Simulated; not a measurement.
# Na4S2O8, PBE: a self-consistent calculation at fixed positions

Program: an electronic-structure code (development build), plane waves with its own PAW datasets. The cell is strained, with displaced atoms. It was generated, and needn't be a real material.

## Input

Lengths are in Å, energies in eV and positions fractional. Keys for the starting density, mixing and convergence are left out.

```yaml
crystal:
  lattice:
    - [-5.032596, 0.123166, 2.960587]
    - [4.968008, -0.086592, 2.852401]
    - [-0.16356, 6.213445, 2.944832]
  atoms:
    - { symbol: Na, position: [0.555636, 0.440477, 0.246598] }
    - { symbol: Na, position: [0.19851, 0.817476, 0.244726] }
    - { symbol: Na, position: [0.441425, 0.56747, 0.746855] }
    - { symbol: Na, position: [0.811168, 0.188786, 0.746092] }
    - { symbol: S, position: [0.866548, 0.11419, 0.248964] }
    - { symbol: S, position: [0.12499, 0.875667, 0.746189] }
    - { symbol: O, position: [0.710919, 0.13766, 0.106998] }
    - { symbol: O, position: [0.749206, 0.81124, 0.389583] }
    - { symbol: O, position: [0.858665, 0.291244, 0.384662] }
    - { symbol: O, position: [0.169281, 0.250148, 0.109964] }
    - { symbol: O, position: [0.304724, 0.870881, 0.879676] }
    - { symbol: O, position: [0.252843, 0.17986, 0.607694] }
    - { symbol: O, position: [0.126623, 0.695069, 0.614561] }
    - { symbol: O, position: [0.823378, 0.758228, 0.88216] }
kpoints:
  mp_grid: { grid: [4, 4, 3], shift: [0.0, 0.5, 0.5] }
magnetization:
  spin_polarized: false
scf:
  occupations: { method: fermi_dirac }
  lower_state_search: "off"
hamiltonian:
  pseudopotentials: { kind: paw }
  xc: pbe
basis:
  ecutwfc: 420
```

## Result

- Free energy: -12294.3519 eV per cell, -878.1680 eV per atom (its zero depends on the PAW datasets)
- Energy extrapolated to zero smearing: -12294.3519 eV per cell
- Valence electrons: 96
- k-points at the start of the run: 24
- Spin: not polarised

Electrons near each atom are the smooth valence density's integral over a sphere (radii in Å: Na 1.40, S 1.32, O 0.95). The spheres may overlap, only waves up to 11 Å⁻¹ are summed, and the values aren't ionic charges.

| Atom | Electrons |
|---|---|
| Na 1 | 8.33 |
| Na 2 | 8.33 |
| Na 3 | 8.35 |
| Na 4 | 8.37 |
| S 5 | 9.73 |
| S 6 | 9.60 |
| O 7 | 5.89 |
| O 8 | 5.90 |
| O 9 | 5.91 |
| O 10 | 5.97 |
| O 11 | 5.83 |
| O 12 | 5.92 |
| O 13 | 5.93 |
| O 14 | 5.95 |

Long-wave Fourier components of the smooth valence density, as its integral over the cell times exp(-iG·r), in electrons:

| h k l | d, Å | Re | Im |
|---|---|---|---|
| 0 0 1 | 6.191 | -0.17 | 0.49 |
| 1 -1 0 | 4.996 | -0.07 | 0.84 |
| 1 0 1 | 4.746 | 5.43 | 0.23 |
| 1 0 0 | 4.642 | 5.21 | 0.45 |
| 0 1 0 | 4.636 | 6.14 | 0.15 |
| 0 1 1 | 4.601 | -5.25 | -0.14 |
| 1 -1 1 | 3.970 | -2.63 | 0.16 |
| 1 -1 -1 | 3.811 | 2.20 | 1.03 |
| 1 0 2 | 3.252 | -10.2 | -0.38 |
| 0 1 -1 | 3.194 | 11.4 | -0.37 |
| 0 1 2 | 3.160 | -10.5 | -0.72 |
| 1 0 -1 | 3.153 | -9.76 | -0.37 |
| 0 0 2 | 3.095 | -26.0 | -1.29 |
| 1 1 1 | 2.906 | -0.07 | -0.95 |

This state isn't known to be the ground state.
